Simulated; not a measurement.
# Te4K4Fe2, PBE with spin-orbit coupling: a self-consistent calculation at fixed positions

Program: an electronic-structure code (development build), plane waves with its own PAW datasets. The cell is a known structure type with other elements put in, then strained and with its atoms displaced. It was generated, and needn't be a real material.

## Input

Lengths are in Å, energies in eV and positions fractional. Keys for the starting density, mixing and convergence are left out.

```yaml
crystal:
  lattice:
    - [0.110175, 0.066771, 6.899172]
    - [7.217271, 0.018028, 0.119873]
    - [3.57055, 6.875789, -3.321135]
  atoms:
    - { symbol: Te, position: [0.864852, 0.275808, 0.826755] }
    - { symbol: Te, position: [0.088996, 0.636796, 0.241309] }
    - { symbol: Te, position: [0.639164, 0.082308, 0.23734] }
    - { symbol: Te, position: [0.451058, 0.890189, 0.822856] }
    - { symbol: K, position: [0.163061, 0.172888, 0.338331] }
    - { symbol: K, position: [0.855584, 0.857283, 0.663671] }
    - { symbol: K, position: [0.308084, 0.533499, 0.668468] }
    - { symbol: K, position: [0.651691, 0.499184, 0.326123] }
    - { symbol: Fe, position: [0.189247, 0.029934, 0.983939] }
    - { symbol: Fe, position: [0.738132, 0.986885, 0.987674] }
kpoints:
  mp_grid: { grid: [3, 3, 3], shift: [0.5, 0.5, 0.5] }
magnetization:
  noncollinear: true
  spin_orbit: true
scf:
  occupations: { method: fermi_dirac }
hamiltonian:
  pseudopotentials: { kind: paw_fr }
  xc: pbe
basis:
  ecutwfc: 420
```

## Result

- Free energy: -43044.8579 eV per cell, -4304.4858 eV per atom (its zero depends on the PAW datasets)
- Energy extrapolated to zero smearing: -43044.6320 eV per cell
- Valence electrons: 132
- k-points at the start of the run: 14
- Spin: spinor wavefunctions, with every site's spin moment under 0.01 μB

Electrons near each atom are the smooth valence density's integral over a sphere (radii in Å: Te 1.40, K 1.40, Fe 1.40). The spheres may overlap, only waves up to 11 Å⁻¹ are summed, and the values aren't ionic charges.

| Atom | Electrons |
|---|---|
| Te 1 | 14.33 |
| Te 2 | 14.15 |
| Te 3 | 14.14 |
| Te 4 | 14.27 |
| K 5 | 7.87 |
| K 6 | 7.88 |
| K 7 | 7.86 |
| K 8 | 7.84 |
| Fe 9 | 15.30 |
| Fe 10 | 15.79 |

Long-wave Fourier components of the smooth valence density, as its integral over the cell times exp(-iG·r), in electrons:

| h k l | d, Å | Re | Im |
|---|---|---|---|
| 0 0 1 | 6.899 | 29.2 | -0.67 |
| 0 1 1 | 6.405 | 32.0 | 4.42 |
| 0 1 0 | 6.381 | 34.0 | -2.00 |
| 1 0 0 | 6.217 | 4.66 | 9.15 |
| 1 0 -1 | 6.121 | 2.46 | 9.44 |
| 1 1 0 | 5.068 | 0.02 | 5.86 |
| 1 -1 -1 | 4.906 | 6.35 | 4.32 |
| 1 1 1 | 4.119 | 21.6 | -1.34 |
| 1 1 -1 | 4.051 | -21.4 | -13.5 |
| 1 -1 0 | 4.019 | -18.6 | 14.8 |
| 1 -1 -2 | 3.978 | 31.7 | 5.02 |
| 0 1 2 | 3.886 | 35.7 | 5.87 |
| 0 1 -1 | 3.870 | 34.0 | -10.9 |
| 1 0 1 | 3.861 | 0.85 | 1.20 |

A later search on this cell and these settings reached a state 195 meV per atom lower, so the state above isn't the ground state.
